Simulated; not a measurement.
# AsC, a composed functional: a self-consistent calculation at fixed positions

Program: an electronic-structure code (development build), plane waves with its own PAW datasets. The cell is a known structure type with other elements put in, then strained and with its atoms displaced. It was generated, and needn't be a real material.

## Input

Lengths are in Å, energies in eV and positions fractional. Keys for the starting density, mixing and convergence are left out.

```yaml
crystal:
  lattice:
    - [-0.045549, 2.515358, 2.610669]
    - [2.450114, 0.104729, 2.460391]
    - [2.641213, 2.556179, -0.08637]
  atoms:
    - { symbol: As, position: [0.999355, 0.002189, 0.996266] }
    - { symbol: C, position: [0.302997, 0.207409, 0.290603] }
kpoints:
  mp_grid: { grid: [4, 4, 4], shift: [0, 0, 0] }
magnetization:
  spin_polarized: false
scf:
  occupations: { method: methfessel_paxton, width: 0.2026 }
hamiltonian:
  pseudopotentials: { kind: paw }
  xc:
    exchange: pbe
    correlation: pbe
    exx: { coeff: 0.278, omega: 0.117 }
basis:
  ecutwfc: 420
```

## Result

The hybrid ran on the mesh above. Its free energy and density were then corrected to a 6×6×6 mesh, by adding the change that a PBE run showed between the two meshes.

- Free energy: -5104.8097 eV per cell, -2552.4049 eV per atom (its zero depends on the PAW datasets)
- Valence electrons: 19
- k-points at the start of the run: 36
- Spin: not polarised

Electrons near each atom are the smooth valence density's integral over a sphere (radii in Å: As 1.40, C 1.06). The spheres may overlap, only waves up to 11 Å⁻¹ are summed, and the values aren't ionic charges.

| Atom | Electrons |
|---|---|
| As 1 | 13.97 |
| C 2 | 3.49 |

Long-wave Fourier components of the smooth valence density, as its integral over the cell times exp(-iG·r), in electrons:

| h k l | d, Å | Re | Im |
|---|---|---|---|
| 0 0 1 | 3.053 | 9.43 | -2.04 |
| 1 0 0 | 2.987 | 9.16 | -2.14 |
| 1 1 1 | 2.925 | 10.5 | 2.24 |
| 0 1 0 | 2.765 | 9.99 | -2.19 |
| 1 1 0 | 2.570 | 7.07 | -0.01 |
| 0 1 1 | 2.557 | 7.05 | 0.01 |
| 1 0 1 | 2.480 | 7.23 | 1.23 |
| 1 0 -1 | 1.903 | 7.81 | -0.22 |
| 1 1 2 | 1.835 | 7.28 | -0.22 |
| 2 1 1 | 1.811 | 7.10 | -0.37 |
| 0 1 -1 | 1.759 | 6.81 | 0.11 |
| 1 2 1 | 1.734 | 6.85 | -0.03 |
| 1 -1 0 | 1.730 | 6.63 | -0.26 |
| 0 1 2 | 1.602 | 5.72 | 0.68 |

This state isn't known to be the ground state.
